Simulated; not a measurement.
# Mn2La2O6, r2SCAN: a self-consistent calculation at fixed positions

Program: an electronic-structure code (development build), plane waves with its own PAW datasets. The cell is a known structure type with other elements put in, at an estimated volume. It was generated, and needn't be a real material.

## Input

Lengths are in Å, energies in eV and positions fractional. Keys for the starting density, mixing and convergence are left out.

```yaml
crystal:
  lattice:
    - [2.898446, -5.020254, 0.0]
    - [-2.898446, 1.673414, 5.085974]
    - [-2.898446, -5.020254, 0.0]
  atoms:
    - { symbol: Mn, position: [0.55232, 0.82848, 0.72384] }
    - { symbol: Mn, position: [0.55232, 0.32848, 0.22384] }
    - { symbol: La, position: [0.0, 0.0, 0.0] }
    - { symbol: La, position: [0.0, 0.5, 0.5] }
    - { symbol: O, position: [0.8442, 0.1902, 0.8765] }
    - { symbol: O, position: [0.0667, 0.1902, 0.2793] }
    - { symbol: O, position: [0.4695, 0.1902, 0.654] }
    - { symbol: O, position: [0.8442, 0.6902, 0.7793] }
    - { symbol: O, position: [0.0667, 0.6902, 0.154] }
    - { symbol: O, position: [0.4695, 0.6902, 0.3765] }
kpoints:
  mp_grid: { grid: [4, 4, 4], shift: [0.0, 0.0, 0.0] }
magnetization:
  spin_polarized: false
scf:
  occupations: { method: fermi_dirac }
  lower_state_search: "off"
hamiltonian:
  pseudopotentials: { kind: paw }
  xc: r2scan
basis:
  ecutwfc: 500
```

## Result

- Free energy: -23744.2201 eV per cell, -2374.4220 eV per atom (its zero depends on the PAW datasets)
- Energy extrapolated to zero smearing: -23743.9533 eV per cell
- Valence electrons: 88
- k-points at the start of the run: 13
- Spin: not polarised

Electrons near each atom are the smooth valence density's integral over a sphere (radii in Å: Mn 1.40, La 1.40, O 0.95). The spheres may overlap, only waves up to 11 Å⁻¹ are summed, and the values aren't ionic charges.

| Atom | Electrons |
|---|---|
| Mn 1 | 13.65 |
| Mn 2 | 13.65 |
| La 3 | 8.84 |
| La 4 | 8.84 |
| O 5 | 5.66 |
| O 6 | 5.66 |
| O 7 | 5.66 |
| O 8 | 5.66 |
| O 9 | 5.66 |
| O 10 | 5.66 |

Long-wave Fourier components of the smooth valence density, as the integral over the cell of the density times exp(-iG·r), in electrons:

| h k l | d, Å | Re | Im |
|---|---|---|---|
| 0 1 1 | 4.194 | -4.80 | 10.2 |
| 1 0 0 | 4.194 | -4.80 | 10.2 |
| 1 -1 1 | 4.194 | -4.80 | -10.2 |
| 1 1 1 | 3.037 | 20.1 | -14.1 |
| 0 1 -1 | 3.037 | 20.1 | -14.1 |
| 1 -2 0 | 3.037 | 20.1 | 14.1 |
| 1 -1 -1 | 2.898 | 15.9 | 0.00 |
| 1 0 2 | 2.898 | 15.9 | 0.00 |
| 2 -1 1 | 2.898 | 15.9 | 0.00 |
| 0 2 0 | 2.543 | -21.6 | -0.82 |
| 1 0 -1 | 2.518 | 16.6 | 6.54 |
| 1 1 2 | 2.518 | 16.6 | 6.54 |
| 1 -2 -1 | 2.518 | -16.6 | 6.54 |
| 1 -1 2 | 2.518 | -16.6 | 6.54 |

This state isn't known to be the ground state. Spin polarisation was switched off, and a magnetic state may lie much lower.
